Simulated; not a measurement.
# Ca2S2O8, a composed functional: a self-consistent calculation at fixed positions

Program: an electronic-structure code (development build), plane waves with its own PAW datasets. The cell matches entry 9017279 of the Crystallography Open Database, at 0.985 times its volume per atom.

## Input

Lengths are in Å, energies in eV and positions fractional. Keys for the starting density, mixing and convergence are left out.

```yaml
crystal:
  lattice:
    - [-3.498879, 0.0, 3.147815]
    - [0.0, -6.988853, 0.0]
    - [3.498879, 0.0, 3.147815]
  atoms:
    - { symbol: Ca, position: [0.3434, 0.75, 0.3434] }
    - { symbol: Ca, position: [0.6566, 0.25, 0.6566] }
    - { symbol: S, position: [0.1581, 0.25, 0.1581] }
    - { symbol: S, position: [0.8419, 0.75, 0.8419] }
    - { symbol: O, position: [0.8539, 0.25, 0.1989] }
    - { symbol: O, position: [0.1989, 0.25, 0.8539] }
    - { symbol: O, position: [0.8011, 0.75, 0.1461] }
    - { symbol: O, position: [0.1461, 0.75, 0.8011] }
    - { symbol: O, position: [0.301, 0.4171, 0.301] }
    - { symbol: O, position: [0.301, 0.0829, 0.301] }
    - { symbol: O, position: [0.699, 0.5829, 0.699] }
    - { symbol: O, position: [0.699, 0.9171, 0.699] }
kpoints:
  mp_grid: { grid: [4, 3, 4], shift: [0.0, 0.5, 0.0] }
magnetization:
  spin_polarized: false
scf:
  occupations: { method: gaussian, width: 0.0121 }
  lower_state_search: "off"
hamiltonian:
  pseudopotentials: { kind: paw }
  xc: { exchange: r2scan, correlation: pbe }
basis:
  ecutwfc: 500
```

## Result

- Free energy: -10012.0627 eV per cell, -834.3386 eV per atom (its zero depends on the PAW datasets)
- Energy extrapolated to zero smearing: -10012.0627 eV per cell
- Valence electrons: 80
- k-points at the start of the run: 14
- Spin: not polarised

Electrons near each atom are the smooth valence density's integral over a sphere (radii in Å: Ca 1.40, S 1.32, O 0.95). The spheres may overlap, only waves up to 11 Å⁻¹ are summed, and the values aren't ionic charges.

| Atom | Electrons |
|---|---|
| Ca 1 | 8.39 |
| Ca 2 | 8.39 |
| S 3 | 10.37 |
| S 4 | 10.37 |
| O 5 | 6.02 |
| O 6 | 6.02 |
| O 7 | 6.02 |
| O 8 | 6.02 |
| O 9 | 6.03 |
| O 10 | 6.03 |
| O 11 | 6.03 |
| O 12 | 6.03 |

Long-wave Fourier components of the smooth valence density, as its integral over the cell times exp(-iG·r), in electrons:

| h k l | d, Å | Re | Im |
|---|---|---|---|
| 0 0 1 | 4.680 | -0.90 | 0.00 |
| 1 0 0 | 4.680 | -0.90 | 0.00 |
| 0 1 1 | 3.889 | -5.45 | 0.00 |
| 0 1 -1 | 3.889 | 5.45 | 0.00 |
| 1 1 0 | 3.889 | -5.45 | 0.00 |
| 1 -1 0 | 3.889 | 5.45 | 0.00 |
| 1 0 -1 | 3.499 | 26.7 | 0.00 |
| 0 2 0 | 3.494 | -27.6 | 0.00 |
| 1 0 1 | 3.148 | -3.73 | 0.00 |
| 1 1 1 | 2.870 | -14.1 | 0.00 |
| 1 -1 1 | 2.870 | 14.1 | 0.00 |
| 0 2 1 | 2.800 | -6.98 | 0.00 |
| 0 2 -1 | 2.800 | -6.98 | 0.00 |
| 1 2 0 | 2.800 | -6.98 | 0.00 |

This state isn't known to be the ground state.
